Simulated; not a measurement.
# SrSn2Ag2, a composed functional: a self-consistent calculation at fixed positions

Program: an electronic-structure code (development build), plane waves with its own PAW datasets. The cell is disordered. It was generated, and needn't be a real material.

## Input

Lengths are in Å, energies in eV and positions fractional. Keys for the starting density, mixing and convergence are left out.

```yaml
crystal:
  lattice:
    - [5.639722, -0.478888, 0.02463]
    - [-0.484002, 5.67569, 0.155145]
    - [0.09729, -0.490032, 4.355332]
  atoms:
    - { symbol: Sr, position: [0.306823, 0.399668, 0.050754] }
    - { symbol: Sn, position: [0.563673, 0.781366, 0.57524] }
    - { symbol: Sn, position: [0.852644, 0.652529, 0.040354] }
    - { symbol: Ag, position: [0.758057, 0.130985, 0.066894] }
    - { symbol: Ag, position: [0.068452, 0.995186, 0.526194] }
kpoints:
  mp_grid: { grid: [3, 3, 4], shift: [0.0, 0.5, 0.0] }
magnetization:
  spin_polarized: false
scf:
  occupations: { method: gaussian, width: 0.0884 }
  lower_state_search: "off"
hamiltonian:
  pseudopotentials: { kind: paw }
  xc: { exchange: r2scan, correlation: pbesol }
basis:
  ecutwfc: 500
```

## Result

- Free energy: -30882.0635 eV per cell, -6176.4127 eV per atom (its zero depends on the PAW datasets)
- Energy extrapolated to zero smearing: -30882.0592 eV per cell
- Valence electrons: 76
- k-points at the start of the run: 19
- Spin: not polarised

Electrons near each atom are the smooth valence density's integral over a sphere (radii in Å: Sr 1.40, Sn 1.40, Ag 1.40). The spheres may overlap, only waves up to 11 Å⁻¹ are summed, and the values aren't ionic charges.

| Atom | Electrons |
|---|---|
| Sr 1 | 8.07 |
| Sn 2 | 12.29 |
| Sn 3 | 12.34 |
| Ag 4 | 18.05 |
| Ag 5 | 18.00 |

Long-wave Fourier components of the smooth valence density, as its integral over the cell times exp(-iG·r), in electrons:

| h k l | d, Å | Re | Im |
|---|---|---|---|
| 0 1 0 | 5.598 | 17.5 | 4.87 |
| 1 0 0 | 5.577 | 9.65 | 16.5 |
| 0 0 1 | 4.367 | 5.85 | -3.64 |
| 1 -1 0 | 4.328 | 13.7 | 8.03 |
| 1 1 0 | 3.658 | 7.96 | 1.37 |
| 0 1 -1 | 3.587 | -8.75 | -15.7 |
| 1 0 1 | 3.475 | 4.57 | 14.6 |
| 1 0 -1 | 3.402 | -5.87 | 20.2 |
| 0 1 1 | 3.315 | -22.6 | -11.1 |
| 1 -1 1 | 3.204 | -15.4 | 6.02 |
| 1 -1 -1 | 2.958 | -14.3 | -2.72 |
| 1 1 -1 | 2.860 | -15.6 | 23.4 |
| 0 2 0 | 2.799 | 2.75 | -11.5 |
| 2 0 0 | 2.789 | -4.00 | -3.27 |

This state isn't known to be the ground state.
